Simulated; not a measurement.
# Pb4Tl2Fe2, a composed functional: a self-consistent calculation at fixed positions

Program: an electronic-structure code (development build), plane waves with its own PAW datasets. The cell is a known structure type with other elements put in, at an estimated volume. It was generated, and needn't be a real material.

## Input

Lengths are in Å, energies in eV and positions fractional. Keys for the starting density, mixing and convergence are left out.

```yaml
crystal:
  lattice:
    - [0.0, 5.775778, 0.0]
    - [6.298123, -2.887889, 0.0]
    - [3.530947, 0.0, -6.594866]
  atoms:
    - { symbol: Pb, position: [0.5357, 0.0714, 0.7101] }
    - { symbol: Pb, position: [0.4643, 0.9286, 0.2899] }
    - { symbol: Tl, position: [0.1752, 0.3504, 0.3686] }
    - { symbol: Tl, position: [0.8248, 0.6496, 0.6314] }
    - { symbol: Fe, position: [0.2493, 0.0, 0.0] }
    - { symbol: Fe, position: [0.7507, 0.0, 0.0] }
    - { symbol: Pb, position: [0.1783, 0.3566, 0.9093] }
    - { symbol: Pb, position: [0.8217, 0.6434, 0.0907] }
kpoints:
  mp_grid: { grid: [4, 3, 3], shift: [0.0, 0.5, 0.0] }
magnetization:
  spin_polarized: false
scf:
  occupations: { method: gaussian, width: 0.1478 }
  lower_state_search: "off"
hamiltonian:
  pseudopotentials: { kind: paw }
  xc: { exchange: { b88: 0.89, rpbe: 0.11 }, correlation: lyp }
basis:
  ecutwfc: 420
```

## Result

- Free energy: -79635.1295 eV per cell, -9954.3912 eV per atom (its zero depends on the PAW datasets)
- Energy extrapolated to zero smearing: -79635.0800 eV per cell
- Valence electrons: 114
- k-points at the start of the run: 19
- Spin: not polarised

Electrons near each atom are the smooth valence density's integral over a sphere (radii in Å: Pb 1.40, Tl 1.40, Fe 1.40). The spheres may overlap, only waves up to 11 Å⁻¹ are summed, and the values aren't ionic charges.

| Atom | Electrons |
|---|---|
| Pb 1 | 12.16 |
| Pb 2 | 12.16 |
| Tl 3 | 11.19 |
| Tl 4 | 11.19 |
| Fe 5 | 15.91 |
| Fe 6 | 15.91 |
| Pb 7 | 12.16 |
| Pb 8 | 12.16 |

Long-wave Fourier components of the smooth valence density, as its integral over the cell times exp(-iG·r), in electrons:

| h k l | d, Å | Re | Im |
|---|---|---|---|
| 0 0 1 | 6.595 | 28.9 | 0.00 |
| 0 1 1 | 5.808 | 27.1 | 0.00 |
| 0 1 0 | 5.552 | 22.9 | 0.00 |
| 1 0 0 | 5.124 | -2.54 | 0.00 |
| 1 -1 0 | 5.124 | -2.54 | 0.00 |
| 1 0 1 | 4.556 | -0.08 | 0.00 |
| 1 -1 -1 | 4.556 | -0.07 | 0.00 |
| 0 1 2 | 3.705 | 30.0 | 0.00 |
| 1 0 -1 | 3.677 | 11.9 | 0.00 |
| 1 -1 1 | 3.677 | 11.9 | 0.00 |
| 0 1 -1 | 3.509 | 13.2 | 0.00 |
| 1 1 1 | 3.385 | -10.3 | 0.00 |
| 1 -2 -1 | 3.385 | -10.3 | 0.00 |
| 0 0 2 | 3.297 | 15.5 | 0.00 |

This state isn't known to be the ground state.
